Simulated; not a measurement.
# Gd4Cl2, PBE: a self-consistent calculation at fixed positions

Program: an electronic-structure code (development build), plane waves with its own PAW datasets. The cell is disordered. It was generated, and needn't be a real material.

## Input

Lengths are in Å, energies in eV and positions fractional. Keys for the starting density, mixing and convergence are left out.

```yaml
crystal:
  lattice:
    - [4.708001, -0.786545, 0.584472]
    - [-0.934883, 6.17073, -0.166693]
    - [-2.273263, 0.985075, 4.66947]
  atoms:
    - { symbol: Gd, position: [0.654428, 0.040204, 0.86429] }
    - { symbol: Gd, position: [0.07842, 0.305433, 0.488375] }
    - { symbol: Gd, position: [0.465361, 0.396831, 0.081612] }
    - { symbol: Gd, position: [0.044083, 0.809361, 0.435404] }
    - { symbol: Cl, position: [0.44961, 0.756406, 0.247932] }
    - { symbol: Cl, position: [0.677707, 0.466261, 0.647871] }
kpoints:
  mp_grid: { grid: [4, 3, 4], shift: [0.5, 0.0, 0.5] }
magnetization:
  spin_polarized: false
scf:
  occupations: { method: fermi_dirac }
hamiltonian:
  pseudopotentials: { kind: paw }
  xc: pbe
basis:
  ecutwfc: 420
```

## Result

- Free energy: -39462.8415 eV per cell, -6577.1403 eV per atom (its zero depends on the PAW datasets)
- Energy extrapolated to zero smearing: -39461.4721 eV per cell
- Valence electrons: 86
- k-points at the start of the run: 24
- Spin: not polarised

Electrons near each atom are the smooth valence density's integral over a sphere (radii in Å: Gd 1.40, Cl 1.28). The spheres may overlap, only waves up to 11 Å⁻¹ are summed, and the values aren't ionic charges.

| Atom | Electrons |
|---|---|
| Gd 1 | 16.07 |
| Gd 2 | 16.17 |
| Gd 3 | 16.09 |
| Gd 4 | 16.14 |
| Cl 5 | 6.45 |
| Cl 6 | 6.47 |

Long-wave Fourier components of the smooth valence density, as its integral over the cell times exp(-iG·r), in electrons:

| h k l | d, Å | Re | Im |
|---|---|---|---|
| 0 1 0 | 5.881 | -2.43 | -8.67 |
| 0 0 1 | 4.920 | -8.67 | -4.06 |
| 1 0 0 | 4.365 | -2.75 | 0.98 |
| 0 1 1 | 4.045 | 10.2 | 1.85 |
| 1 -1 0 | 4.033 | 4.66 | 2.83 |
| 1 -1 -1 | 3.890 | 5.22 | 13.7 |
| 1 0 -1 | 3.886 | -21.1 | 13.5 |
| 0 1 -1 | 3.550 | -5.41 | -15.3 |
| 1 1 0 | 3.141 | 5.10 | 13.5 |
| 0 2 0 | 2.940 | -3.93 | 20.2 |
| 1 0 1 | 2.870 | -41.5 | 7.15 |
| 1 -2 -1 | 2.842 | 10.3 | 18.3 |
| 1 1 -1 | 2.837 | 6.03 | 20.5 |
| 1 -2 0 | 2.792 | -29.2 | 11.0 |

This state isn't known to be the ground state.
